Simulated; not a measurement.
# Mn3W3Ge3, PBE: a self-consistent calculation at fixed positions

Program: an electronic-structure code (development build), plane waves with its own PAW datasets. The cell is a known structure type with other elements put in, at an estimated volume. It was generated, and needn't be a real material.

## Input

Lengths are in Å, energies in eV and positions fractional. Keys for the starting density, mixing and convergence are left out.

```yaml
crystal:
  lattice:
    - [6.630621, 0.0, 0.0]
    - [-3.315311, 5.742291, 0.0]
    - [0.0, 0.0, 3.715277]
  atoms:
    - { symbol: Mn, position: [0.2585, 0.0, 0.5] }
    - { symbol: Mn, position: [0.7415, 0.7415, 0.5] }
    - { symbol: Mn, position: [0.0, 0.2585, 0.5] }
    - { symbol: W, position: [0.5863, 0.0, 0.0] }
    - { symbol: W, position: [0.4137, 0.4137, 0.0] }
    - { symbol: W, position: [0.0, 0.5863, 0.0] }
    - { symbol: Ge, position: [0.33333, 0.66667, 0.5] }
    - { symbol: Ge, position: [0.66667, 0.33333, 0.5] }
    - { symbol: Ge, position: [0.0, 0.0, 0.0] }
kpoints:
  mp_grid: { grid: [3, 3, 5], shift: [0.0, 0.0, 0.5] }
magnetization:
  spin_polarized: false
scf:
  occupations: { method: fermi_dirac, width: 0.0883 }
  lower_state_search: "off"
hamiltonian:
  pseudopotentials: { kind: paw }
  xc: pbe
basis:
  ecutwfc: 420
```

## Result

- Free energy: -55733.0437 eV per cell, -6192.5604 eV per atom (its zero depends on the PAW datasets)
- Energy extrapolated to zero smearing: -55732.8678 eV per cell
- Valence electrons: 129
- k-points at the start of the run: 9
- Spin: not polarised

Electrons near each atom are the smooth valence density's integral over a sphere (radii in Å: Mn 1.40, W 1.40, Ge 1.40). The spheres may overlap, only waves up to 11 Å⁻¹ are summed, and the values aren't ionic charges.

| Atom | Electrons |
|---|---|
| Mn 1 | 14.64 |
| Mn 2 | 14.64 |
| Mn 3 | 14.64 |
| W 4 | 12.16 |
| W 5 | 12.16 |
| W 6 | 12.16 |
| Ge 7 | 13.43 |
| Ge 8 | 13.43 |
| Ge 9 | 13.38 |

Long-wave Fourier components of the smooth valence density, as its integral over the cell times exp(-iG·r), in electrons:

| h k l | d, Å | Re | Im |
|---|---|---|---|
| 0 1 0 | 5.742 | 3.81 | 0.00 |
| 1 0 0 | 5.742 | 3.81 | 0.00 |
| 1 -1 0 | 5.742 | 3.81 | 0.00 |
| 0 0 1 | 3.715 | -19.0 | 0.00 |
| 1 -2 0 | 3.315 | 8.32 | -7.81 |
| 1 1 0 | 3.315 | 8.32 | -7.81 |
| 2 -1 0 | 3.315 | 8.32 | 7.81 |
| 0 1 1 | 3.119 | 4.84 | 0.00 |
| 0 1 -1 | 3.119 | 4.84 | 0.00 |
| 1 0 1 | 3.119 | 4.84 | 0.00 |
| 1 0 -1 | 3.119 | 4.84 | 0.00 |
| 1 -1 1 | 3.119 | 4.84 | 0.00 |
| 1 -1 -1 | 3.119 | 4.84 | 0.00 |
| 0 2 0 | 2.871 | 3.29 | 0.00 |

This state isn't known to be the ground state.
